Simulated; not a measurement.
# ZrGaNi2, revPBE: a self-consistent calculation at fixed positions

Program: an electronic-structure code (development build), plane waves with its own PAW datasets. The cell matches entry 1522464 of the Crystallography Open Database, at 0.977 times its volume per atom.

## Input

Lengths are in Å, energies in eV and positions fractional. Keys for the starting density, mixing and convergence are left out.

```yaml
crystal:
  lattice:
    - [0.0, 3.02792809, 3.02792809]
    - [3.02792809, 0.0, 3.02792809]
    - [3.02792809, 3.02792809, 0.0]
  atoms:
    - { symbol: Zr, position: [0.5, 0.5, 0.5] }
    - { symbol: Ga, position: [0.0, 0.0, 0.0] }
    - { symbol: Ni, position: [0.25, 0.25, 0.25] }
    - { symbol: Ni, position: [0.75, 0.75, 0.75] }
kpoints:
  mp_grid: { grid: [5, 5, 5], shift: [0.0, 0.0, 0.0] }
magnetization:
  spin_polarized: false
scf:
  occupations: { method: fermi_dirac }
  lower_state_search: "off"
hamiltonian:
  pseudopotentials: { kind: paw }
  xc: revpbe
basis:
  ecutwfc: 420
```

## Result

- Free energy: -19664.3785 eV per cell, -4916.0946 eV per atom (its zero depends on the PAW datasets)
- Energy extrapolated to zero smearing: -19664.3229 eV per cell
- Valence electrons: 61
- k-points at the start of the run: 10
- Spin: not polarised

Electrons near each atom are the smooth valence density's integral over a sphere (radii in Å: Zr 1.40, Ga 1.40, Ni 1.38). The spheres may overlap, only waves up to 11 Å⁻¹ are summed, and the values aren't ionic charges.

| Atom | Electrons |
|---|---|
| Zr 1 | 10.34 |
| Ga 2 | 12.36 |
| Ni 3 | 17.88 |
| Ni 4 | 17.88 |

Long-wave Fourier components of the smooth valence density, as its integral over the cell times exp(-iG·r), in electrons:

| h k l | d, Å | Re | Im |
|---|---|---|---|
| 0 0 1 | 3.496 | 2.86 | 0.00 |
| 0 1 0 | 3.496 | 2.86 | 0.00 |
| 1 0 0 | 3.496 | 2.86 | 0.00 |
| 1 1 1 | 3.496 | 2.86 | 0.00 |
| 0 1 1 | 3.028 | -12.3 | 0.00 |
| 1 0 1 | 3.028 | -12.3 | 0.00 |
| 1 1 0 | 3.028 | -12.3 | 0.00 |
| 0 1 -1 | 2.141 | 32.9 | 0.00 |
| 1 0 -1 | 2.141 | 32.9 | 0.00 |
| 1 1 2 | 2.141 | 32.9 | 0.00 |
| 1 2 1 | 2.141 | 32.9 | 0.00 |
| 1 -1 0 | 2.141 | 32.9 | 0.00 |
| 2 1 1 | 2.141 | 32.9 | 0.00 |
| 0 1 2 | 1.826 | 3.85 | 0.00 |

This state isn't known to be the ground state.
